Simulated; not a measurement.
# Ba2Ga2H2Sn2, PBEsol with spin-orbit coupling: a self-consistent calculation at fixed positions

Program: an electronic-structure code (development build), plane waves with its own PAW datasets. The cell is strained, with displaced atoms. It was generated, and needn't be a real material.

## Input

Lengths are in Å, energies in eV and positions fractional. Keys for the starting density, mixing and convergence are left out.

```yaml
crystal:
  lattice:
    - [6.718427, 3.854951, -0.075311]
    - [-2.255397, 3.882528, -0.034116]
    - [-0.023936, -0.059598, 5.208835]
  atoms:
    - { symbol: Ba, position: [0.002817, 0.000436, 0.047658] }
    - { symbol: Ba, position: [0.522888, 0.536355, 0.991356] }
    - { symbol: Ga, position: [0.333867, 0.021847, 0.537357] }
    - { symbol: Ga, position: [0.843698, 0.453426, 0.530772] }
    - { symbol: H, position: [0.323033, 0.026337, 0.894461] }
    - { symbol: H, position: [0.832796, 0.474112, 0.845313] }
    - { symbol: Sn, position: [0.175572, 0.510053, 0.400269] }
    - { symbol: Sn, position: [0.679873, 0.989956, 0.444166] }
kpoints:
  mp_grid: { grid: [3, 4, 4], shift: [0.0, 0.5, 0.0] }
magnetization:
  noncollinear: true
  spin_orbit: true
scf:
  occupations: { method: fermi_dirac, width: 0.0484 }
hamiltonian:
  pseudopotentials: { kind: paw_fr }
  xc: pbesol
basis:
  ecutwfc: 420
```

## Result

- Free energy: -31159.8338 eV per cell, -3894.9792 eV per atom (its zero depends on the PAW datasets)
- Energy extrapolated to zero smearing: -31159.8338 eV per cell
- Valence electrons: 76
- k-points at the start of the run: 24
- Spin: spinor wavefunctions, with every site's spin moment under 0.01 μB

Electrons near each atom are the smooth valence density's integral over a sphere (radii in Å: Ba 1.40, Ga 1.40, H 0.66, Sn 1.40). The spheres may overlap, only waves up to 11 Å⁻¹ are summed, and the values aren't ionic charges.

| Atom | Electrons |
|---|---|
| Ba 1 | 7.42 |
| Ba 2 | 7.38 |
| Ga 3 | 12.06 |
| Ga 4 | 12.27 |
| H 5 | 0.62 |
| H 6 | 0.67 |
| Sn 7 | 12.47 |
| Sn 8 | 12.46 |

Long-wave Fourier components of the smooth valence density, as its integral over the cell times exp(-iG·r), in electrons:

| h k l | d, Å | Re | Im |
|---|---|---|---|
| 1 0 0 | 7.745 | 1.08 | 0.75 |
| 0 0 1 | 5.208 | -27.8 | -6.21 |
| 0 1 0 | 4.490 | 0.55 | -2.21 |
| 1 0 -1 | 4.361 | 1.55 | 2.68 |
| 1 0 1 | 4.283 | -2.46 | -3.78 |
| 1 -1 0 | 3.894 | -11.3 | 0.78 |
| 1 1 0 | 3.875 | -9.18 | -3.38 |
| 2 0 0 | 3.872 | -12.4 | 2.46 |
| 0 1 -1 | 3.426 | -2.82 | 2.82 |
| 0 1 1 | 3.375 | 0.20 | 4.78 |
| 1 1 -1 | 3.143 | 9.69 | 0.13 |
| 2 0 -1 | 3.137 | 34.3 | -6.62 |
| 1 -1 1 | 3.123 | 34.6 | 0.29 |
| 1 -1 -1 | 3.113 | 12.4 | 0.26 |

This state isn't known to be the ground state.
